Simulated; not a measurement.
# Pr2SeTe4, PBE +U: a self-consistent calculation at fixed positions

Program: an electronic-structure code (development build), plane waves with its own PAW datasets. The cell is a crystal's, with a point defect. It was generated, and needn't be a real material.

## Input

Lengths are in Å, energies in eV and positions fractional. Keys for the starting density, mixing and convergence are left out.

```yaml
crystal:
  lattice:
    - [4.236149, 0.013989, 0.013246]
    - [2.076991, -12.64277, 0.063695]
    - [-0.013277, 0.019479, -4.307328]
  atoms:
    - { symbol: Pr, position: [0.175799, 0.625543, 0.737532] }
    - { symbol: Pr, position: [0.809353, 0.36099, 0.234843] }
    - { symbol: Se, position: [0.31202, 0.411746, 0.74779] }
    - { symbol: Te, position: [0.929619, 0.14505, 0.703687] }
    - { symbol: Te, position: [0.046646, 0.860335, 0.208995] }
    - { symbol: Te, position: [0.588574, 0.848304, 0.746309] }
    - { symbol: Te, position: [0.412503, 0.146675, 0.266305] }
kpoints:
  mp_grid: { grid: [4, 2, 4], shift: [0.5, 0.5, 0.5] }
magnetization:
  spin_polarized: true
scf:
  occupations: { method: fermi_dirac }
hamiltonian:
  pseudopotentials: { kind: paw }
  xc: pbe
  hubbard:
    projectors: all-electron-ortho-atomic
    sites: [{ species: Pr, l: f, u_eff: 2.94 }]
basis:
  ecutwfc: 420
```

## Result

- Free energy: -47261.9904 eV per cell, -6751.7129 eV per atom (its zero depends on the PAW datasets)
- Energy extrapolated to zero smearing: -47261.9037 eV per cell
- Valence electrons: 106
- k-points at the start of the run: 16
- Spin: collinear
- Total spin moment of the cell: about 5.3 μB

Electrons near each atom are the smooth valence density's integral over a sphere (radii in Å: Pr 1.40, Se 1.40, Te 1.40). The spheres may overlap, only waves up to 11 Å⁻¹ are summed, and the values aren't ionic charges. The spin moments are the program's own, from other spheres that don't overlap.

| Atom | Electrons | Spin moment, μB |
|---|---|---|
| Pr 1 | 10.40 | 2.33 |
| Pr 2 | 10.37 | 2.26 |
| Se 3 | 15.17 | -0.03 |
| Te 4 | 14.09 | -0.01 |
| Te 5 | 14.06 | -0.01 |
| Te 6 | 14.08 | -0.01 |
| Te 7 | 14.10 | -0.01 |

Long-wave Fourier components of the smooth valence density, as its integral over the cell times exp(-iG·r), in electrons:

| h k l | d, Å | Re | Im |
|---|---|---|---|
| 0 1 0 | 12.649 | 7.85 | -8.95 |
| 0 2 0 | 6.325 | -9.77 | 12.8 |
| 0 0 1 | 4.307 | -1.91 | 13.1 |
| 0 3 0 | 4.216 | -29.5 | -11.3 |
| 1 0 0 | 4.182 | 3.47 | -10.0 |
| 1 1 0 | 4.173 | 2.77 | 14.3 |
| 0 1 -1 | 4.089 | 5.14 | 16.8 |
| 0 1 1 | 4.066 | -6.94 | -7.33 |
| 1 -1 0 | 3.795 | 1.08 | 7.92 |
| 1 2 0 | 3.775 | -7.74 | -11.2 |
| 0 2 -1 | 3.575 | -2.15 | 2.21 |
| 0 2 1 | 3.545 | 2.99 | 12.7 |
| 1 -2 0 | 3.259 | 3.49 | -3.03 |
| 1 3 0 | 3.237 | -1.13 | 5.54 |

A later search on this cell and these settings reached a lower state, so the state above isn't the ground state. An open f shell has many self-consistent states, and a run often ends in a higher one.
